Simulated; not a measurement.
# FeBr2, PBE: a self-consistent calculation at fixed positions

Program: an electronic-structure code (development build), plane waves with its own PAW datasets. The cell matches entry 9009102 of the Crystallography Open Database, at 1.035 times its volume per atom.

## Input

Lengths are in Å, energies in eV and positions fractional. Keys for the starting density, mixing and convergence are left out.

```yaml
crystal:
  lattice:
    - [3.782949, 0.0, 0.0]
    - [-1.891475, 3.276135, 0.0]
    - [0.0, 0.0, 6.240855]
  atoms:
    - { symbol: Fe, position: [0.0, 0.0, 0.0] }
    - { symbol: Br, position: [0.33333, 0.66667, 0.25] }
    - { symbol: Br, position: [0.66667, 0.33333, 0.75] }
kpoints:
  mp_grid: { grid: [6, 6, 3], shift: [0.0, 0.0, 0.0] }
magnetization:
  spin_polarized: false
scf:
  occupations: { method: fermi_dirac }
  lower_state_search: "off"
hamiltonian:
  pseudopotentials: { kind: paw }
  xc: pbe
basis:
  ecutwfc: 420
```

## Result

- Free energy: -10046.6208 eV per cell, -3348.8736 eV per atom (its zero depends on the PAW datasets)
- Energy extrapolated to zero smearing: -10046.5583 eV per cell
- Valence electrons: 30
- k-points at the start of the run: 17
- Spin: not polarised

Electrons near each atom are the smooth valence density's integral over a sphere (radii in Å: Fe 1.40, Br 1.40). The spheres may overlap, only waves up to 11 Å⁻¹ are summed, and the values aren't ionic charges.

| Atom | Electrons |
|---|---|
| Fe 1 | 15.12 |
| Br 2 | 6.00 |
| Br 3 | 6.00 |

Long-wave Fourier components of the smooth valence density, as its integral over the cell times exp(-iG·r), in electrons:

| h k l | d, Å | Re | Im |
|---|---|---|---|
| 0 0 1 | 6.241 | 14.6 | 0.00 |
| 0 1 0 | 3.276 | 8.65 | 0.00 |
| 1 0 0 | 3.276 | 8.65 | 0.00 |
| 1 -1 0 | 3.276 | 8.65 | 0.00 |
| 0 0 2 | 3.120 | 5.60 | 0.00 |
| 0 1 1 | 2.901 | 15.7 | 0.00 |
| 0 1 -1 | 2.901 | 6.58 | 0.00 |
| 1 0 1 | 2.901 | 6.58 | 0.00 |
| 1 0 -1 | 2.901 | 15.7 | 0.00 |
| 1 -1 1 | 2.901 | 15.7 | 0.00 |
| 1 -1 -1 | 2.901 | 6.58 | 0.00 |
| 0 1 2 | 2.260 | 10.7 | 0.00 |
| 0 1 -2 | 2.260 | 10.7 | 0.00 |
| 1 0 2 | 2.260 | 10.7 | 0.00 |

This state isn't known to be the ground state.
